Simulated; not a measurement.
# F12Co2Sn2, a composed functional +U: a self-consistent calculation at fixed positions

Program: an electronic-structure code (development build), plane waves with its own PAW datasets. The cell is a slab in vacuum. It was generated, and needn't be a real material.

## Input

Lengths are in Å, energies in eV and positions fractional. Keys for the starting density, mixing and convergence are left out.

```yaml
crystal:
  lattice:
    - [5.236989, 0.0, 0.0]
    - [-2.585564, 4.468548, 0.0]
    - [0.0, 0.0, 25.07185683]
  atoms:
    - { symbol: F, position: [0.115097, 0.284845, 0.47886742] }
    - { symbol: F, position: [0.797614, 0.626462, 0.66097445] }
    - { symbol: F, position: [0.713263, 0.490491, 0.47448333] }
    - { symbol: F, position: [0.397366, 0.820213, 0.65845567] }
    - { symbol: F, position: [0.505261, 0.87281, 0.47372976] }
    - { symbol: F, position: [0.190634, 0.223632, 0.65624708] }
    - { symbol: F, position: [0.443627, 0.149482, 0.38468383] }
    - { symbol: F, position: [0.12915, 0.474616, 0.56443007] }
    - { symbol: F, position: [0.858846, 0.946008, 0.38273497] }
    - { symbol: F, position: [0.538999, 0.295499, 0.57018729] }
    - { symbol: F, position: [0.053234, 0.547295, 0.38005654] }
    - { symbol: F, position: [0.729024, 0.870255, 0.56811022] }
    - { symbol: Co, position: [0.462298, 0.529072, 0.33902555], spin: 2.1 }
    - { symbol: Co, position: [0.11876, 0.868561, 0.52224349], spin: 2.1 }
    - { symbol: Sn, position: [0.785524, 0.208679, 0.42741056] }
    - { symbol: Sn, position: [0.465507, 0.555084, 0.61211992] }
  symmetry: { detect: false, time_reversal: true }
kpoints:
  mp_grid: { grid: [4, 4, 1], shift: [0.5, 0.5, 0.0] }
magnetization:
  spin_polarized: true
scf:
  occupations: { method: fermi_dirac, width: 0.0394 }
hamiltonian:
  pseudopotentials: { kind: paw }
  xc: { exchange: { rpw86: 0.79, rpbe: 0.21 }, correlation: pbe }
  hubbard:
    projectors: all-electron-ortho-atomic
    sites: [{ species: Co, l: d, u_eff: 3.76 }]
efield:
  axis: 3
  dipole_correction: true
basis:
  ecutwfc: 420
```

## Result

- Free energy: -32188.9526 eV per cell, -2011.8095 eV per atom (its zero depends on the PAW datasets)
- Energy extrapolated to zero smearing: -32188.9297 eV per cell
- Valence electrons: 146
- k-points at the start of the run: 8
- Spin: collinear
- Total spin moment of the cell: about 4.2 μB

Electrons near each atom are the smooth valence density's integral over a sphere (radii in Å: F 0.96, Co 1.39, Sn 1.40). The spheres may overlap, only waves up to 11 Å⁻¹ are summed, and the values aren't ionic charges. The spin moments are the program's own, from other spheres that don't overlap.

| Atom | Electrons | Spin moment, μB |
|---|---|---|
| F 1 | 6.68 | 0.01 |
| F 2 | 6.56 | -0.32 |
| F 3 | 6.67 | 0.01 |
| F 4 | 6.59 | -0.26 |
| F 5 | 6.69 | 0.01 |
| F 6 | 6.61 | -0.25 |
| F 7 | 6.71 | 0.00 |
| F 8 | 6.70 | 0.01 |
| F 9 | 6.71 | 0.00 |
| F 10 | 6.74 | 0.01 |
| F 11 | 6.69 | 0.00 |
| F 12 | 6.75 | 0.01 |
| Co 13 | 15.71 | 1.91 |
| Co 14 | 15.34 | 2.75 |
| Sn 15 | 12.81 | 0.00 |
| Sn 16 | 13.22 | 0.00 |

Long-wave Fourier components of the smooth valence density, as the integral over the cell of the density times exp(-iG·r), in electrons:

| h k l | d, Å | Re | Im |
|---|---|---|---|
| 0 0 1 | 25.072 | -115 | -0.05 |
| 0 0 2 | 12.536 | 46.0 | 0.21 |
| 0 0 3 | 8.357 | 13.5 | 0.23 |
| 0 0 4 | 6.268 | -29.8 | -2.35 |
| 0 0 5 | 5.014 | 8.47 | 6.02 |
| 1 0 0 | 4.533 | -13.9 | -2.76 |
| 1 -1 0 | 4.504 | 14.2 | 5.92 |
| 0 1 0 | 4.468 | -15.7 | 4.86 |
| 1 0 1 | 4.461 | 12.3 | 2.30 |
| 1 0 -1 | 4.461 | -1.01 | -1.05 |
| 1 -1 1 | 4.433 | -1.88 | 1.19 |
| 1 -1 -1 | 4.433 | -10.0 | -6.16 |
| 0 1 1 | 4.399 | -1.71 | -0.18 |
| 0 1 -1 | 4.399 | 16.1 | -4.37 |

This state isn't known to be the ground state.
